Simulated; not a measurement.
# HGa, PBE: a self-consistent calculation at fixed positions

Program: an electronic-structure code (development build), plane waves with its own PAW datasets. The system is an isolated atom, molecule or cluster in a periodic box.

## Input

Lengths are in Å, energies in eV and positions fractional. Keys for the starting density, mixing and convergence are left out.

```yaml
crystal:
  lattice:
    - [10.888611, 0.0, 0.0]
    - [0.0, 10.846915, 0.0]
    - [0.0, 0.0, 10.707659]
  atoms:
    - { symbol: H, position: [0.716323, 0.078516, 0.314779] }
    - { symbol: Ga, position: [0.850133, 0.174468, 0.34984] }
kpoints:
  mp_grid: { grid: [1, 1, 1], shift: [0.0, 0.0, 0.0] }
magnetization:
  spin_polarized: false
scf:
  occupations: { method: gaussian, width: 0.0142 }
  lower_state_search: "off"
hamiltonian:
  pseudopotentials: { kind: paw }
  xc: pbe
basis:
  ecutwfc: 420
```

## Result

- Free energy: -3796.7965 eV per cell, -1898.3982 eV per atom (its zero depends on the PAW datasets)
- Energy extrapolated to zero smearing: -3796.7965 eV per cell
- Valence electrons: 14
- k-points at the start of the run: 1
- Spin: not polarised

Electrons near each atom are the smooth valence density's integral over a sphere (radii in Å: H 0.66, Ga 1.40). The spheres may overlap, only waves up to 11 Å⁻¹ are summed, and the values aren't ionic charges.

| Atom | Electrons |
|---|---|
| H 1 | 0.62 |
| Ga 2 | 11.58 |

Long-wave Fourier components of the smooth valence density, as its integral over the cell times exp(-iG·r), in electrons:

| h k l | d, Å | Re | Im |
|---|---|---|---|
| 1 0 0 | 10.889 | 7.04 | 11.0 |
| 0 1 0 | 10.847 | 6.63 | -11.5 |
| 0 0 1 | 10.708 | -7.73 | -11.1 |
| 1 1 0 | 7.685 | 11.9 | -0.86 |
| 1 -1 0 | 7.685 | -6.12 | 11.6 |
| 1 0 1 | 7.635 | 4.69 | -11.5 |
| 1 0 -1 | 7.635 | -12.9 | -0.59 |
| 0 1 1 | 7.620 | -12.6 | 1.17 |
| 0 1 -1 | 7.620 | 5.53 | 11.8 |
| 1 1 1 | 6.243 | -7.29 | -8.66 |
| 1 1 -1 | 6.243 | -6.23 | 10.2 |
| 1 -1 1 | 6.243 | 12.5 | -1.57 |
| 1 -1 -1 | 6.243 | -5.82 | -11.3 |
| 2 0 0 | 5.444 | -4.24 | 10.2 |

This state isn't known to be the ground state.
